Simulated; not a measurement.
# Zn4Te4, PBE: a self-consistent calculation at fixed positions

Program: an electronic-structure code (development build), plane waves with its own PAW datasets. The cell is strained, with displaced atoms. It was generated, and needn't be a real material.

## Input

Lengths are in Å, energies in eV and positions fractional. Keys for the starting density, mixing and convergence are left out.

```yaml
crystal:
  lattice:
    - [-3.047202, 3.193061, 6.166242]
    - [3.026517, -2.936742, 6.02774]
    - [2.9776, 3.005642, 0.058909]
  atoms:
    - { symbol: Zn, position: [0.996161, 0.014004, 0.936021] }
    - { symbol: Zn, position: [0.002156, 0.504082, 0.4807] }
    - { symbol: Zn, position: [0.523874, 0.978274, 0.487172] }
    - { symbol: Zn, position: [0.479847, 0.469631, 0.980113] }
    - { symbol: Te, position: [0.110677, 0.161238, 0.506253] }
    - { symbol: Te, position: [0.134143, 0.616256, 0.065034] }
    - { symbol: Te, position: [0.611187, 0.15725, 0.954596] }
    - { symbol: Te, position: [0.659008, 0.629407, 0.452568] }
kpoints:
  mp_grid: { grid: [3, 3, 4], shift: [0.0, 0.5, 0.5] }
magnetization:
  spin_polarized: false
scf:
  occupations: { method: fermi_dirac }
  lower_state_search: "off"
hamiltonian:
  pseudopotentials: { kind: paw }
  xc: pbe
basis:
  ecutwfc: 420
```

## Result

- Free energy: -41196.7830 eV per cell, -5149.5979 eV per atom (its zero depends on the PAW datasets)
- Energy extrapolated to zero smearing: -41196.7829 eV per cell
- Valence electrons: 112
- k-points at the start of the run: 18
- Spin: not polarised

Electrons near each atom are the smooth valence density's integral over a sphere (radii in Å: Zn 1.40, Te 1.40). The spheres may overlap, only waves up to 11 Å⁻¹ are summed, and the values aren't ionic charges.

| Atom | Electrons |
|---|---|
| Zn 1 | 11.23 |
| Zn 2 | 11.75 |
| Zn 3 | 11.26 |
| Zn 4 | 11.55 |
| Te 5 | 14.28 |
| Te 6 | 14.31 |
| Te 7 | 14.39 |
| Te 8 | 14.25 |

Long-wave Fourier components of the smooth valence density, as the integral over the cell of the density times exp(-iG·r), in electrons:

| h k l | d, Å | Re | Im |
|---|---|---|---|
| 1 0 0 | 7.149 | 2.03 | 1.77 |
| 0 1 0 | 6.937 | -4.97 | -5.40 |
| 1 1 0 | 6.093 | -4.13 | 3.61 |
| 1 -1 0 | 4.313 | 0.09 | 2.57 |
| 0 0 1 | 4.229 | -1.68 | -1.35 |
| 2 1 0 | 3.721 | 3.34 | -9.52 |
| 1 0 1 | 3.678 | -6.91 | -5.84 |
| 1 2 0 | 3.631 | 3.13 | -9.88 |
| 0 1 1 | 3.625 | 8.03 | 5.79 |
| 1 0 -1 | 3.604 | -2.66 | -3.60 |
| 0 1 -1 | 3.597 | -9.58 | -14.4 |
| 2 0 0 | 3.574 | 34.0 | -42.1 |
| 1 1 1 | 3.520 | 38.7 | 49.7 |
| 0 2 0 | 3.468 | 26.7 | -36.6 |

This state isn't known to be the ground state.
